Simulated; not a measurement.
# ScInAg2, r2SCAN: a self-consistent calculation at fixed positions

Program: an electronic-structure code (development build), plane waves with its own PAW datasets. The cell is strained, with displaced atoms. It was generated, and needn't be a real material.

## Input

Lengths are in Å, energies in eV and positions fractional. Keys for the starting density, mixing and convergence are left out.

```yaml
crystal:
  lattice:
    - [0.002779, 3.258495, 3.077746]
    - [3.424579, -0.204163, 3.284687]
    - [3.305085, 3.345943, -0.084669]
  atoms:
    - { symbol: Sc, position: [0.498233, 0.472525, 0.563936] }
    - { symbol: In, position: [0.06177, 0.028089, 0.98658] }
    - { symbol: Ag, position: [0.289653, 0.304785, 0.213014] }
    - { symbol: Ag, position: [0.758499, 0.857524, 0.662304] }
kpoints:
  mp_grid: { grid: [5, 5, 5], shift: [0.0, 0.0, 0.5] }
magnetization:
  spin_polarized: false
scf:
  occupations: { method: fermi_dirac, width: 0.0134 }
  lower_state_search: "off"
hamiltonian:
  pseudopotentials: { kind: paw }
  xc: r2scan
basis:
  ecutwfc: 500
```

## Result

- Free energy: -22960.3911 eV per cell, -5740.0978 eV per atom (its zero depends on the PAW datasets)
- Energy extrapolated to zero smearing: -22960.3907 eV per cell
- Valence electrons: 62
- k-points at the start of the run: 63
- Spin: not polarised

Electrons near each atom are the smooth valence density's integral over a sphere (radii in Å: Sc 1.40, In 1.40, Ag 1.40). The spheres may overlap, only waves up to 11 Å⁻¹ are summed, and the values aren't ionic charges.

| Atom | Electrons |
|---|---|
| Sc 1 | 9.68 |
| In 2 | 11.70 |
| Ag 3 | 18.29 |
| Ag 4 | 18.34 |

Long-wave Fourier components of the smooth valence density, as the integral over the cell of the density times exp(-iG·r), in electrons:

| h k l | d, Å | Re | Im |
|---|---|---|---|
| 0 1 0 | 4.047 | 5.91 | -5.47 |
| 0 0 1 | 3.860 | -2.11 | 1.99 |
| 1 1 1 | 3.731 | 3.27 | -3.25 |
| 1 0 0 | 3.720 | -1.89 | -3.07 |
| 1 0 1 | 3.393 | -11.3 | -11.5 |
| 0 1 1 | 3.360 | -12.1 | 0.88 |
| 1 1 0 | 3.213 | -7.58 | 13.2 |
| 0 1 -1 | 2.441 | 22.5 | -14.5 |
| 1 -1 0 | 2.427 | 29.9 | 5.01 |
| 1 2 1 | 2.364 | 24.0 | -18.1 |
| 1 1 2 | 2.350 | 28.9 | -2.72 |
| 1 0 -1 | 2.283 | 26.1 | -10.8 |
| 2 1 1 | 2.238 | 25.3 | -12.8 |
| 1 -1 1 | 2.113 | -4.04 | -3.30 |

This state isn't known to be the ground state.
